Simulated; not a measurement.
# LuSr3B, a composed functional: a self-consistent calculation at fixed positions

Program: an electronic-structure code (development build), plane waves with its own PAW datasets. The cell is a known structure type with other elements put in, then strained and with its atoms displaced. It was generated, and needn't be a real material.

## Input

Lengths are in Å, energies in eV and positions fractional. Keys for the starting density, mixing and convergence are left out.

```yaml
crystal:
  lattice:
    - [4.898821, -0.088138, -0.012288]
    - [-0.088138, 5.049466, -0.029088]
    - [-0.012288, -0.029088, 4.971126]
  atoms:
    - { symbol: Lu, position: [0.998974, 0.011706, 0.999241] }
    - { symbol: Sr, position: [0.006155, 0.49909, 0.505745] }
    - { symbol: Sr, position: [0.499338, 0.994454, 0.495004] }
    - { symbol: Sr, position: [0.49462, 0.504998, 0.997175] }
    - { symbol: B, position: [0.504175, 0.488632, 0.495094] }
kpoints:
  mp_grid: { grid: [4, 4, 4], shift: [0.5, 0.5, 0.0] }
magnetization:
  spin_polarized: false
scf:
  occupations: { method: methfessel_paxton, width: 0.2401 }
  lower_state_search: "off"
hamiltonian:
  pseudopotentials: { kind: paw }
  xc: { exchange: r2scan, correlation: pbe }
basis:
  ecutwfc: 500
```

## Result

- Free energy: -25555.6724 eV per cell, -5111.1345 eV per atom (its zero depends on the PAW datasets)
- Energy extrapolated to zero smearing: -25555.6647 eV per cell
- Valence electrons: 58
- k-points at the start of the run: 32
- Spin: not polarised

Electrons near each atom are the smooth valence density's integral over a sphere (radii in Å: Lu 1.40, Sr 1.40, B 1.15). The spheres may overlap, only waves up to 11 Å⁻¹ are summed, and the values aren't ionic charges.

| Atom | Electrons |
|---|---|
| Lu 1 | 22.85 |
| Sr 2 | 8.35 |
| Sr 3 | 8.31 |
| Sr 4 | 8.33 |
| B 5 | 2.81 |

Long-wave Fourier components of the smooth valence density, as its integral over the cell times exp(-iG·r), in electrons:

| h k l | d, Å | Re | Im |
|---|---|---|---|
| 0 1 0 | 5.047 | 11.5 | -1.32 |
| 0 0 1 | 4.971 | 11.5 | 0.18 |
| 1 0 0 | 4.896 | 11.5 | -0.34 |
| 1 -1 0 | 3.578 | 15.0 | 2.06 |
| 0 1 -1 | 3.562 | 15.0 | -0.91 |
| 0 1 1 | 3.521 | 14.9 | -1.52 |
| 1 0 -1 | 3.498 | 14.9 | -0.29 |
| 1 0 1 | 3.479 | 14.9 | 0.52 |
| 1 1 0 | 3.454 | 14.8 | -1.16 |
| 1 -1 1 | 2.910 | 28.5 | 1.52 |
| 1 -1 -1 | 2.898 | 28.4 | 1.33 |
| 1 1 -1 | 2.852 | 28.1 | -1.23 |
| 1 1 1 | 2.821 | 27.9 | -1.03 |
| 0 2 0 | 2.523 | 27.4 | -2.05 |

This state isn't known to be the ground state.
